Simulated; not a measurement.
# Tb4Zn8, a composed functional: a self-consistent calculation at fixed positions

Program: an electronic-structure code (development build), plane waves with its own PAW datasets. The cell is a known structure type with other elements put in, at an estimated volume. It was generated, and needn't be a real material.

## Input

Lengths are in Å, energies in eV and positions fractional. Keys for the starting density, mixing and convergence are left out.

```yaml
crystal:
  lattice:
    - [6.20790753, 0.0, 0.0]
    - [0.0, 6.28356915, 0.0]
    - [-1.03108454, 0.0, 6.33106857]
  atoms:
    - { symbol: Tb, position: [0.2758, 0.0404, 0.2089] }
    - { symbol: Tb, position: [0.7242, 0.5404, 0.2911] }
    - { symbol: Tb, position: [0.7242, 0.9596, 0.7911] }
    - { symbol: Tb, position: [0.2758, 0.4596, 0.7089] }
    - { symbol: Zn, position: [0.069, 0.342, 0.345] }
    - { symbol: Zn, position: [0.931, 0.842, 0.155] }
    - { symbol: Zn, position: [0.931, 0.658, 0.655] }
    - { symbol: Zn, position: [0.069, 0.158, 0.845] }
    - { symbol: Zn, position: [0.451, 0.758, 0.479] }
    - { symbol: Zn, position: [0.549, 0.258, 0.021] }
    - { symbol: Zn, position: [0.549, 0.242, 0.521] }
    - { symbol: Zn, position: [0.451, 0.742, 0.979] }
kpoints:
  mp_grid: { grid: [3, 3, 3], shift: [0.5, 0.5, 0.5] }
magnetization:
  spin_polarized: false
scf:
  occupations: { method: fermi_dirac, width: 0.03 }
  lower_state_search: "off"
hamiltonian:
  pseudopotentials: { kind: paw }
  xc: { exchange: { rpbe: 0.49, b88: 0.51 }, correlation: vwn5 }
basis:
  ecutwfc: 420
```

## Result

- Free energy: -67011.6711 eV per cell, -5584.3059 eV per atom (its zero depends on the PAW datasets)
- Energy extrapolated to zero smearing: -67011.6162 eV per cell
- Valence electrons: 172
- k-points at the start of the run: 10
- Spin: not polarised

Electrons near each atom are the smooth valence density's integral over a sphere (radii in Å: Tb 1.40, Zn 1.40). The spheres may overlap, only waves up to 11 Å⁻¹ are summed, and the values aren't ionic charges.

| Atom | Electrons |
|---|---|
| Tb 1 | 17.34 |
| Tb 2 | 17.34 |
| Tb 3 | 17.34 |
| Tb 4 | 17.34 |
| Zn 5 | 11.47 |
| Zn 6 | 11.47 |
| Zn 7 | 11.47 |
| Zn 8 | 11.47 |
| Zn 9 | 11.48 |
| Zn 10 | 11.48 |
| Zn 11 | 11.48 |
| Zn 12 | 11.48 |

Long-wave Fourier components of the smooth valence density, as the integral over the cell of the density times exp(-iG·r), in electrons:

| h k l | d, Å | Re | Im |
|---|---|---|---|
| 1 0 0 | 6.127 | -12.7 | 0.00 |
| 0 1 1 | 4.460 | 25.0 | 0.00 |
| 0 1 -1 | 4.460 | 25.0 | 0.00 |
| 1 1 0 | 4.387 | -16.5 | 0.00 |
| 1 -1 0 | 4.387 | 16.5 | 0.00 |
| 1 1 -1 | 3.817 | 53.6 | 0.00 |
| 1 -1 -1 | 3.817 | 53.6 | 0.00 |
| 1 1 1 | 3.426 | -30.5 | 0.00 |
| 1 -1 1 | 3.426 | -30.5 | 0.00 |
| 0 0 2 | 3.166 | -21.4 | 0.00 |
| 0 2 0 | 3.142 | -6.26 | 0.00 |
| 2 0 0 | 3.064 | 5.30 | 0.00 |
| 1 0 -2 | 3.017 | -28.9 | 0.00 |
| 0 1 2 | 2.827 | 11.4 | 0.00 |

This state isn't known to be the ground state. Spin polarisation was switched off, and a magnetic state may lie much lower.
